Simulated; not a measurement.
# Sn2S4, B3LYP5: a self-consistent calculation at fixed positions

Program: an electronic-structure code (development build), plane waves with its own PAW datasets. The cell is a known structure type with other elements put in, at an estimated volume. It was generated, and needn't be a real material.

## Input

Lengths are in Å, energies in eV and positions fractional. Keys for the starting density, mixing and convergence are left out.

```yaml
crystal:
  lattice:
    - [1.649571, 2.857137, 0.0]
    - [-1.649571, 2.857137, 0.0]
    - [0.0, 0.0, 13.006041]
  atoms:
    - { symbol: Sn, position: [0.33333, 0.33334, 0.25] }
    - { symbol: Sn, position: [0.66666, 0.66667, 0.75] }
    - { symbol: S, position: [0.33333, 0.33334, 0.621] }
    - { symbol: S, position: [0.66666, 0.66667, 0.121] }
    - { symbol: S, position: [0.33333, 0.33334, 0.879] }
    - { symbol: S, position: [0.66667, 0.66667, 0.379] }
kpoints:
  mp_grid: { grid: [4, 4, 1], shift: [0, 0, 0] }
magnetization:
  spin_polarized: false
scf:
  occupations: { method: fermi_dirac, width: 0.0227 }
hamiltonian:
  pseudopotentials: { kind: paw }
  xc: b3lyp5
basis:
  ecutwfc: 420
```

## Result

The hybrid ran on the mesh above. Its free energy and density were then corrected to a 6×6×2 mesh, by adding the change that a BLYP run showed between the two meshes.

- Free energy: -15685.2647 eV per cell, -2614.2108 eV per atom (its zero depends on the PAW datasets)
- Valence electrons: 52
- k-points at the start of the run: 4
- Spin: not polarised

Electrons near each atom are the smooth valence density's integral over a sphere (radii in Å: Sn 1.40, S 1.32). The spheres may overlap, only waves up to 11 Å⁻¹ are summed, and the values aren't ionic charges.

| Atom | Electrons |
|---|---|
| Sn 1 | 12.39 |
| Sn 2 | 12.39 |
| S 3 | 5.41 |
| S 4 | 5.41 |
| S 5 | 5.41 |
| S 6 | 5.41 |

Long-wave Fourier components of the smooth valence density, as its integral over the cell times exp(-iG·r), in electrons:

| h k l | d, Å | Re | Im |
|---|---|---|---|
| 0 0 2 | 6.503 | -23.1 | 0.00 |
| 0 0 4 | 3.252 | 5.10 | 0.00 |
| 0 1 0 | 2.857 | -12.8 | 0.00 |
| 1 0 0 | 2.857 | -12.8 | 0.00 |
| 1 1 0 | 2.857 | -12.8 | 0.00 |
| 0 1 1 | 2.791 | -7.53 | 0.00 |
| 0 1 -1 | 2.791 | 7.53 | 0.00 |
| 1 0 1 | 2.791 | -7.53 | 0.00 |
| 1 0 -1 | 2.791 | 7.53 | 0.00 |
| 1 1 1 | 2.791 | 7.53 | 0.00 |
| 1 1 -1 | 2.791 | -7.53 | 0.00 |
| 0 1 2 | 2.616 | 7.13 | 0.00 |
| 0 1 -2 | 2.616 | 7.13 | 0.00 |
| 1 0 2 | 2.616 | 7.13 | 0.00 |

This state isn't known to be the ground state.
